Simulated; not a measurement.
# Bi3Cs2, r2SCAN: a self-consistent calculation at fixed positions

Program: an electronic-structure code (development build), plane waves with its own PAW datasets. The cell is a known structure type with other elements put in, then strained and with its atoms displaced. It was generated, and needn't be a real material.

## Input

Lengths are in Å, energies in eV and positions fractional. Keys for the starting density, mixing and convergence are left out.

```yaml
crystal:
  lattice:
    - [-2.45612, 4.103817, 5.104625]
    - [4.935707, 0.009352, 0.003843]
    - [2.471625, 4.090903, -5.086805]
  atoms:
    - { symbol: Bi, position: [0.996161, 0.976813, 0.970692] }
    - { symbol: Bi, position: [0.73467, 0.529216, 0.672624] }
    - { symbol: Bi, position: [0.341957, 0.460007, 0.315624] }
    - { symbol: Cs, position: [0.687338, 0.187134, 0.253104] }
    - { symbol: Cs, position: [0.3318, 0.816829, 0.73184] }
kpoints:
  mp_grid: { grid: [3, 4, 3], shift: [0.0, 0.0, 0.5] }
magnetization:
  spin_polarized: false
scf:
  occupations: { method: fermi_dirac }
  lower_state_search: "off"
hamiltonian:
  pseudopotentials: { kind: paw }
  xc: r2scan
basis:
  ecutwfc: 500
```

## Result

- Free energy: -48605.2102 eV per cell, -9721.0420 eV per atom (its zero depends on the PAW datasets)
- Energy extrapolated to zero smearing: -48605.1410 eV per cell
- Valence electrons: 63
- k-points at the start of the run: 19
- Spin: not polarised

Electrons near each atom are the smooth valence density's integral over a sphere (radii in Å: Bi 1.40, Cs 1.40). The spheres may overlap, only waves up to 11 Å⁻¹ are summed, and the values aren't ionic charges.

| Atom | Electrons |
|---|---|
| Bi 1 | 12.74 |
| Bi 2 | 12.85 |
| Bi 3 | 12.87 |
| Cs 4 | 6.74 |
| Cs 5 | 6.73 |

Long-wave Fourier components of the smooth valence density, as its integral over the cell times exp(-iG·r), in electrons:

| h k l | d, Å | Re | Im |
|---|---|---|---|
| 1 0 0 | 6.401 | -1.39 | 2.66 |
| 0 0 1 | 6.374 | 0.53 | 1.84 |
| 1 0 -1 | 5.098 | 23.8 | -7.13 |
| 0 1 0 | 4.445 | -6.40 | 0.84 |
| 1 -1 -1 | 4.440 | -9.09 | 3.27 |
| 0 1 1 | 4.235 | 5.61 | 3.48 |
| 1 -1 0 | 4.221 | 11.4 | -3.83 |
| 1 0 1 | 4.097 | 4.56 | 5.08 |
| 1 1 0 | 3.263 | 15.0 | 0.66 |
| 2 -1 -1 | 3.253 | 20.2 | -7.18 |
| 1 -1 -2 | 3.252 | 19.7 | -6.96 |
| 0 1 -1 | 3.250 | 25.2 | -0.69 |
| 2 0 0 | 3.200 | -7.51 | 7.06 |
| 0 0 2 | 3.187 | -9.32 | 1.63 |

This state isn't known to be the ground state.
